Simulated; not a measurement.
# V4P4, PBE: a self-consistent calculation at fixed positions

Program: an electronic-structure code (development build), plane waves with its own PAW datasets. The cell is a slab in vacuum. It was generated, and needn't be a real material.

## Input

Lengths are in Å, energies in eV and positions fractional. Keys for the starting density, mixing and convergence are left out.

```yaml
crystal:
  lattice:
    - [3.217353, 0.0, 0.0]
    - [0.024907, 6.288764, 0.0]
    - [0.0, 0.0, 13.521561]
  atoms:
    - { symbol: V, position: [0.293825, 0.997516, 0.097261] }
    - { symbol: V, position: [0.841161, 0.955422, 0.315092] }
    - { symbol: V, position: [0.247537, 0.472072, 0.103545] }
    - { symbol: V, position: [0.752411, 0.489829, 0.309792] }
    - { symbol: P, position: [0.738488, 0.241647, 0.164723] }
    - { symbol: P, position: [0.246444, 0.248854, 0.374852] }
    - { symbol: P, position: [0.761455, 0.77865, 0.023683] }
    - { symbol: P, position: [0.284108, 0.739441, 0.235861] }
kpoints:
  mp_grid: { grid: [6, 3, 1], shift: [0.5, 0.5, 0.0] }
magnetization:
  spin_polarized: false
scf:
  occupations: { method: fermi_dirac }
  lower_state_search: "off"
hamiltonian:
  pseudopotentials: { kind: paw }
  xc: pbe
basis:
  ecutwfc: 420
```

## Result

- Free energy: -14673.1512 eV per cell, -1834.1439 eV per atom (its zero depends on the PAW datasets)
- Energy extrapolated to zero smearing: -14672.9892 eV per cell
- Valence electrons: 72
- k-points at the start of the run: 9
- Spin: not polarised

Electrons near each atom are the smooth valence density's integral over a sphere (radii in Å: V 1.40, P 1.39). The spheres may overlap, only waves up to 11 Å⁻¹ are summed, and the values aren't ionic charges.

| Atom | Electrons |
|---|---|
| V 1 | 12.43 |
| V 2 | 12.19 |
| V 3 | 12.21 |
| V 4 | 12.30 |
| P 5 | 4.96 |
| P 6 | 4.56 |
| P 7 | 4.51 |
| P 8 | 4.96 |

Long-wave Fourier components of the smooth valence density, as the integral over the cell of the density times exp(-iG·r), in electrons:

| h k l | d, Å | Re | Im |
|---|---|---|---|
| 0 0 1 | 13.522 | 14.9 | -51.2 |
| 0 0 2 | 6.761 | -11.6 | -7.26 |
| 0 1 0 | 6.289 | 0.44 | 0.55 |
| 0 1 1 | 5.702 | 0.45 | 3.22 |
| 0 1 -1 | 5.702 | 1.54 | 1.71 |
| 0 1 2 | 4.605 | 0.99 | -0.46 |
| 0 1 -2 | 4.605 | 3.65 | -0.51 |
| 0 0 3 | 4.507 | 13.5 | -12.2 |
| 0 1 3 | 3.663 | -3.87 | 2.97 |
| 0 1 -3 | 3.663 | 6.72 | 6.73 |
| 0 0 4 | 3.380 | -14.2 | -27.2 |
| 1 0 0 | 3.217 | 2.23 | -1.03 |
| 0 2 0 | 3.144 | 24.6 | 9.15 |
| 1 0 1 | 3.130 | -0.45 | -17.9 |

This state isn't known to be the ground state.
